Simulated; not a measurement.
# Se4Pd6Bi4, PBE +U: a self-consistent calculation at fixed positions

Program: an electronic-structure code (development build), plane waves with its own PAW datasets. The cell is a known structure type with other elements put in, then strained and with its atoms displaced. It was generated, and needn't be a real material.

## Input

Lengths are in Å, energies in eV and positions fractional. Keys for the starting density, mixing and convergence are left out.

```yaml
crystal:
  lattice:
    - [5.675309, 4.062577, 0.035052]
    - [5.731455, -4.139541, 0.069344]
    - [-0.090888, -4.075914, -5.993314]
  atoms:
    - { symbol: Se, position: [0.507892, 0.748064, 0.191044] }
    - { symbol: Se, position: [0.070073, 0.701854, 0.805735] }
    - { symbol: Se, position: [0.499927, 0.239865, 0.804703] }
    - { symbol: Se, position: [0.97149, 0.321841, 0.208321] }
    - { symbol: Pd, position: [0.008401, 0.008624, 0.499943], spin: 1.0 }
    - { symbol: Pd, position: [0.484797, 0.502105, 0.476637], spin: 1.0 }
    - { symbol: Bi, position: [0.555878, 0.205966, 0.312581] }
    - { symbol: Bi, position: [0.483617, 0.776164, 0.690124] }
    - { symbol: Pd, position: [0.250108, 0.025429, 0.200143], spin: 1.0 }
    - { symbol: Pd, position: [0.7362, 0.985592, 0.781546], spin: 1.0 }
    - { symbol: Bi, position: [0.022883, 0.222687, 0.759163] }
    - { symbol: Bi, position: [0.99293, 0.74634, 0.264659] }
    - { symbol: Pd, position: [0.776299, 0.728951, 0.492591], spin: 1.0 }
    - { symbol: Pd, position: [0.212764, 0.303307, 0.476814], spin: 1.0 }
kpoints:
  mp_grid: { grid: [3, 3, 3], shift: [0.5, 0.0, 0.5] }
magnetization:
  spin_polarized: true
scf:
  occupations: { method: fermi_dirac, width: 0.0612 }
hamiltonian:
  pseudopotentials: { kind: paw }
  xc: pbe
  hubbard:
    sites: [{ species: Pd, l: d, u_eff: 2.28 }]
    projectors: all-electron-ortho-atomic
basis:
  ecutwfc: 420
```

## Result

- Free energy: -113295.5607 eV per cell, -8092.5401 eV per atom (its zero depends on the PAW datasets)
- Energy extrapolated to zero smearing: -113295.5338 eV per cell
- Valence electrons: 232
- k-points at the start of the run: 14
- Spin: collinear, with every site's spin moment under 0.01 μB

Electrons near each atom are the smooth valence density's integral over a sphere (radii in Å: Se 1.40, Pd 1.40, Bi 1.40). The spheres may overlap, only waves up to 11 Å⁻¹ are summed, and the values aren't ionic charges.

| Atom | Electrons |
|---|---|
| Se 1 | 15.52 |
| Se 2 | 15.25 |
| Se 3 | 15.60 |
| Se 4 | 15.80 |
| Pd 5 | 17.74 |
| Pd 6 | 17.65 |
| Bi 7 | 12.88 |
| Bi 8 | 12.83 |
| Pd 9 | 17.71 |
| Pd 10 | 17.83 |
| Bi 11 | 12.82 |
| Bi 12 | 12.90 |
| Pd 13 | 17.77 |
| Pd 14 | 18.14 |

Long-wave Fourier components of the smooth valence density, as its integral over the cell times exp(-iG·r), in electrons:

| h k l | d, Å | Re | Im |
|---|---|---|---|
| 0 0 1 | 6.009 | -46.6 | -5.10 |
| 0 1 0 | 5.912 | 21.7 | 0.29 |
| 1 0 -1 | 5.821 | 16.0 | -0.24 |
| 0 1 1 | 5.795 | 8.77 | 7.13 |
| 1 0 0 | 5.771 | 4.07 | -3.27 |
| 1 1 0 | 5.701 | -8.97 | 2.03 |
| 1 1 -1 | 4.197 | 32.9 | -8.67 |
| 1 -1 -1 | 4.101 | -33.8 | -2.80 |
| 1 1 1 | 4.077 | -36.6 | 0.71 |
| 0 1 -1 | 3.475 | 10.0 | -6.87 |
| 1 0 -2 | 3.442 | 8.86 | -2.84 |
| 1 0 1 | 3.411 | -14.3 | -3.40 |
| 0 1 2 | 3.403 | -9.74 | -4.16 |
| 1 -1 0 | 3.400 | 31.0 | 6.49 |

This state isn't known to be the ground state.
